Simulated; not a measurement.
# Ta2I4O2, a composed functional: a self-consistent calculation at fixed positions

Program: an electronic-structure code (development build), plane waves with its own PAW datasets. The cell is a slab in vacuum. It was generated, and needn't be a real material.

## Input

Lengths are in Å, energies in eV and positions fractional. Keys for the starting density, mixing and convergence are left out.

```yaml
crystal:
  lattice:
    - [7.895328, 0.0, 0.0]
    - [0.940526, -3.914972, 0.0]
    - [0.0, 0.0, 17.794618]
  atoms:
    - { symbol: Ta, position: [0.180948, 0.949582, 0.371072] }
    - { symbol: Ta, position: [0.092592, 0.000348, 0.197876] }
    - { symbol: I, position: [0.273821, 0.85171, 0.052235] }
    - { symbol: I, position: [0.803305, 0.108581, 0.097781] }
    - { symbol: I, position: [0.432379, 0.790652, 0.252806] }
    - { symbol: I, position: [0.857356, 0.095155, 0.317241] }
    - { symbol: O, position: [0.17715, 0.447786, 0.370423] }
    - { symbol: O, position: [0.103947, 0.48176, 0.198783] }
kpoints:
  mp_grid: { grid: [3, 5, 1], shift: [0.5, 0.5, 0.0] }
magnetization:
  spin_polarized: false
scf:
  occupations: { method: fermi_dirac, width: 0.0189 }
  lower_state_search: "off"
hamiltonian:
  pseudopotentials: { kind: paw }
  xc: { exchange: { rpw86: 0.76, rpbe: 0.24 }, correlation: pbe }
basis:
  ecutwfc: 420
```

## Result

- Free energy: -51348.2460 eV per cell, -6418.5307 eV per atom (its zero depends on the PAW datasets)
- Energy extrapolated to zero smearing: -51348.2459 eV per cell
- Valence electrons: 106
- k-points at the start of the run: 8
- Spin: not polarised

Electrons near each atom are the smooth valence density's integral over a sphere (radii in Å: Ta 1.40, I 1.40, O 0.95). The spheres may overlap, only waves up to 11 Å⁻¹ are summed, and the values aren't ionic charges.

| Atom | Electrons |
|---|---|
| Ta 1 | 11.18 |
| Ta 2 | 11.16 |
| I 3 | 15.03 |
| I 4 | 15.05 |
| I 5 | 15.09 |
| I 6 | 15.17 |
| O 7 | 5.68 |
| O 8 | 5.69 |

Long-wave Fourier components of the smooth valence density, as the integral over the cell of the density times exp(-iG·r), in electrons:

| h k l | d, Å | Re | Im |
|---|---|---|---|
| 0 0 1 | 17.795 | 15.7 | -78.1 |
| 0 0 2 | 8.897 | -23.4 | -5.43 |
| 1 0 0 | 7.677 | 19.8 | -20.2 |
| 1 0 1 | 7.049 | -14.4 | -15.2 |
| 1 0 -1 | 7.049 | 9.92 | 15.4 |
| 0 0 3 | 5.931 | 17.9 | -8.77 |
| 1 0 2 | 5.812 | 1.09 | 1.85 |
| 1 0 -2 | 5.812 | -8.58 | -2.29 |
| 1 0 3 | 4.694 | -0.32 | -14.0 |
| 1 0 -3 | 4.694 | 0.18 | 5.17 |
| 0 0 4 | 4.449 | -5.91 | -22.8 |
| 0 1 0 | 3.915 | 36.1 | 7.31 |
| 1 1 0 | 3.873 | 37.0 | -14.9 |
| 1 0 4 | 3.849 | -7.77 | -5.95 |

This state isn't known to be the ground state.
